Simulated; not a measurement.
# Pt3Tm, r2SCAN: a self-consistent calculation at fixed positions

Program: an electronic-structure code (development build), plane waves with its own PAW datasets. The cell is a known structure type with other elements put in, then strained and with its atoms displaced. It was generated, and needn't be a real material.

## Input

Lengths are in Å, energies in eV and positions fractional. Keys for the starting density, mixing and convergence are left out.

```yaml
crystal:
  lattice:
    - [4.255503, 0.089084, 0.054346]
    - [0.089084, 4.338149, -0.008962]
    - [0.054346, -0.008962, 4.230443]
  atoms:
    - { symbol: Pt, position: [0.023827, 0.413966, 0.510006] }
    - { symbol: Pt, position: [0.538433, 0.008647, 0.515477] }
    - { symbol: Pt, position: [0.544397, 0.45212, 0.045182] }
    - { symbol: Tm, position: [0.003702, 0.89474, 0.014261] }
kpoints:
  mp_grid: { grid: [4, 4, 4], shift: [0.0, 0.5, 0.0] }
magnetization:
  spin_polarized: false
scf:
  occupations: { method: fermi_dirac, width: 0.1083 }
  lower_state_search: standard
hamiltonian:
  pseudopotentials: { kind: paw }
  xc: r2scan
basis:
  ecutwfc: 500
```

## Result

- Free energy: -50534.9465 eV per cell, -12633.7366 eV per atom (its zero depends on the PAW datasets)
- Energy extrapolated to zero smearing: -50534.7023 eV per cell
- Valence electrons: 77
- k-points at the start of the run: 32
- Spin: not polarised

Electrons near each atom are the smooth valence density's integral over a sphere (radii in Å: Pt 1.40, Tm 1.40). The spheres may overlap, only waves up to 11 Å⁻¹ are summed, and the values aren't ionic charges.

| Atom | Electrons |
|---|---|
| Pt 1 | 16.88 |
| Pt 2 | 16.91 |
| Pt 3 | 16.87 |
| Tm 4 | 20.91 |

Long-wave Fourier components of the smooth valence density, as its integral over the cell times exp(-iG·r), in electrons:

| h k l | d, Å | Re | Im |
|---|---|---|---|
| 0 1 0 | 4.335 | 3.29 | -0.63 |
| 1 0 0 | 4.252 | 5.41 | 4.67 |
| 0 0 1 | 4.229 | 4.10 | -3.31 |
| 1 1 0 | 3.101 | 2.97 | 8.79 |
| 1 0 1 | 3.038 | 6.04 | 2.77 |
| 0 1 -1 | 3.035 | 0.44 | 10.5 |
| 0 1 1 | 3.020 | 1.22 | 15.0 |
| 1 -1 0 | 2.974 | 2.21 | -6.88 |
| 1 0 -1 | 2.961 | 4.72 | 0.39 |
| 1 1 1 | 2.519 | 37.5 | 4.44 |
| 1 1 -1 | 2.483 | 35.4 | 14.0 |
| 1 -1 1 | 2.458 | 30.2 | -24.7 |
| 1 -1 -1 | 2.409 | 34.7 | -15.8 |
| 0 2 0 | 2.168 | 19.8 | 21.8 |

This state isn't known to be the ground state.
